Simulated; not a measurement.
# I4Al4Ag3Bi3Se6, PBE: a self-consistent calculation at fixed positions

Program: an electronic-structure code (development build), plane waves with its own PAW datasets. The cell is a stack of two films. It was generated, and needn't be a real material.

## Input

Lengths are in Å, energies in eV and positions fractional. Keys for the starting density, mixing and convergence are left out.

```yaml
crystal:
  lattice:
    - [4.114452, -0.001001, 0.058428]
    - [2.058089, -3.717041, 0.049121]
    - [0.472468, -0.185878, 33.938532]
  atoms:
    - { symbol: I, position: [0.670761, 0.084023, 0.073852] }
    - { symbol: I, position: [0.705307, 0.111549, 0.29551] }
    - { symbol: I, position: [0.952978, 0.375528, 0.186539] }
    - { symbol: I, position: [0.087311, 0.384093, 0.38992] }
    - { symbol: Al, position: [0.337967, 0.700299, 0.028377] }
    - { symbol: Al, position: [0.435194, 0.626654, 0.230559] }
    - { symbol: Al, position: [0.31349, 0.809668, 0.131616] }
    - { symbol: Al, position: [0.366954, 0.772023, 0.340168] }
    - { symbol: Ag, position: [0.719861, 0.217683, 0.964717] }
    - { symbol: Bi, position: [0.6216, 0.242807, 0.686662] }
    - { symbol: Ag, position: [0.377738, 0.892256, 0.775158] }
    - { symbol: Ag, position: [0.015377, 0.566117, 0.589198] }
    - { symbol: Bi, position: [0.388166, 0.831718, 0.495882] }
    - { symbol: Bi, position: [0.962663, 0.595115, 0.870169] }
    - { symbol: Se, position: [0.649016, 0.189435, 0.549095] }
    - { symbol: Se, position: [0.670839, 0.216126, 0.830523] }
    - { symbol: Se, position: [0.28084, 0.982342, 0.921093] }
    - { symbol: Se, position: [0.979265, 0.610883, 0.44916] }
    - { symbol: Se, position: [0.327391, 0.933245, 0.626041] }
    - { symbol: Se, position: [0.026095, 0.556909, 0.741534] }
kpoints:
  mp_grid: { grid: [5, 5, 1], shift: [0.0, 0.5, 0.5] }
magnetization:
  spin_polarized: false
scf:
  occupations: { method: gaussian, width: 0.0823 }
  lower_state_search: "off"
hamiltonian:
  pseudopotentials: { kind: paw }
  xc: pbe
basis:
  ecutwfc: 420
```

## Result

- Free energy: -124971.8420 eV per cell, -6248.5921 eV per atom (its zero depends on the PAW datasets)
- Energy extrapolated to zero smearing: -124971.8263 eV per cell
- Valence electrons: 278
- k-points at the start of the run: 13
- Spin: not polarised

Electrons near each atom are the smooth valence density's integral over a sphere (radii in Å: I 1.40, Al 1.40, Ag 1.40, Bi 1.40, Se 1.40). The spheres may overlap, only waves up to 11 Å⁻¹ are summed, and the values aren't ionic charges.

| Atom | Electrons |
|---|---|
| I 1 | 15.11 |
| I 2 | 15.13 |
| I 3 | 15.22 |
| I 4 | 15.38 |
| Al 5 | 1.80 |
| Al 6 | 2.07 |
| Al 7 | 1.83 |
| Al 8 | 1.95 |
| Ag 9 | 17.97 |
| Bi 10 | 12.61 |
| Ag 11 | 18.00 |
| Ag 12 | 18.05 |
| Bi 13 | 12.75 |
| Bi 14 | 12.75 |
| Se 15 | 14.98 |
| Se 16 | 15.06 |
| Se 17 | 15.04 |
| Se 18 | 15.47 |
| Se 19 | 14.92 |
| Se 20 | 15.02 |

Long-wave Fourier components of the smooth valence density, as its integral over the cell times exp(-iG·r), in electrons:

| h k l | d, Å | Re | Im |
|---|---|---|---|
| 0 0 1 | 33.927 | -18.1 | 47.5 |
| 0 0 2 | 16.963 | 6.58 | 9.50 |
| 0 0 3 | 11.309 | -12.7 | 11.4 |
| 0 0 4 | 8.482 | -2.07 | -3.19 |
| 0 0 5 | 6.785 | 11.0 | 15.0 |
| 0 0 6 | 5.654 | -27.3 | 14.3 |
| 0 0 7 | 4.847 | -5.14 | -17.3 |
| 0 0 8 | 4.241 | -25.4 | 12.6 |
| 0 0 9 | 3.770 | -29.8 | 35.6 |
| 0 1 0 | 3.716 | 9.47 | -26.4 |
| 0 1 1 | 3.699 | 8.44 | -13.8 |
| 0 1 -1 | 3.690 | 40.7 | -30.9 |
| 0 1 2 | 3.639 | 7.61 | -0.53 |
| 0 1 -2 | 3.622 | 5.84 | 5.16 |

This state isn't known to be the ground state.
